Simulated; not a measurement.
# ThS, r2SCAN: a self-consistent calculation at fixed positions

Program: an electronic-structure code (development build), plane waves with its own PAW datasets. The cell is a known structure type with other elements put in, at an estimated volume. It was generated, and needn't be a real material.

## Input

Lengths are in Å, energies in eV and positions fractional. Keys for the starting density, mixing and convergence are left out.

```yaml
crystal:
  lattice:
    - [0.0, 2.853991, 2.853991]
    - [2.853991, 0.0, 2.853991]
    - [2.853991, 2.853991, 0.0]
  atoms:
    - { symbol: Th, position: [0.0, 0.0, 0.0] }
    - { symbol: S, position: [0.5, 0.5, 0.5] }
kpoints:
  mp_grid: { grid: [6, 6, 6], shift: [0.0, 0.0, 0.0] }
magnetization:
  spin_polarized: false
scf:
  occupations: { method: fermi_dirac, width: 0.1144 }
  lower_state_search: "off"
hamiltonian:
  pseudopotentials: { kind: paw }
  xc: r2scan
basis:
  ecutwfc: 500
```

## Result

- Free energy: -14154.4433 eV per cell, -7077.2217 eV per atom (its zero depends on the PAW datasets)
- Energy extrapolated to zero smearing: -14154.4041 eV per cell
- Valence electrons: 18
- k-points at the start of the run: 16
- Spin: not polarised

Electrons near each atom are the smooth valence density's integral over a sphere (radii in Å: Th 1.40, S 1.32). The spheres may overlap, only waves up to 11 Å⁻¹ are summed, and the values aren't ionic charges.

| Atom | Electrons |
|---|---|
| Th 1 | 8.61 |
| S 2 | 5.63 |

Long-wave Fourier components of the smooth valence density, as its integral over the cell times exp(-iG·r), in electrons:

| h k l | d, Å | Re | Im |
|---|---|---|---|
| 0 0 1 | 3.296 | 1.48 | 0.00 |
| 0 1 0 | 3.296 | 1.48 | 0.00 |
| 1 0 0 | 3.296 | 1.48 | 0.00 |
| 1 1 1 | 3.296 | 1.48 | 0.00 |
| 0 1 1 | 2.854 | 5.80 | 0.00 |
| 1 0 1 | 2.854 | 5.80 | 0.00 |
| 1 1 0 | 2.854 | 5.80 | 0.00 |
| 0 1 -1 | 2.018 | 1.95 | 0.00 |
| 1 0 -1 | 2.018 | 1.95 | 0.00 |
| 1 1 2 | 2.018 | 1.95 | 0.00 |
| 1 2 1 | 2.018 | 1.95 | 0.00 |
| 1 -1 0 | 2.018 | 1.95 | 0.00 |
| 2 1 1 | 2.018 | 1.95 | 0.00 |
| 0 1 2 | 1.721 | 0.07 | 0.00 |

This state isn't known to be the ground state.
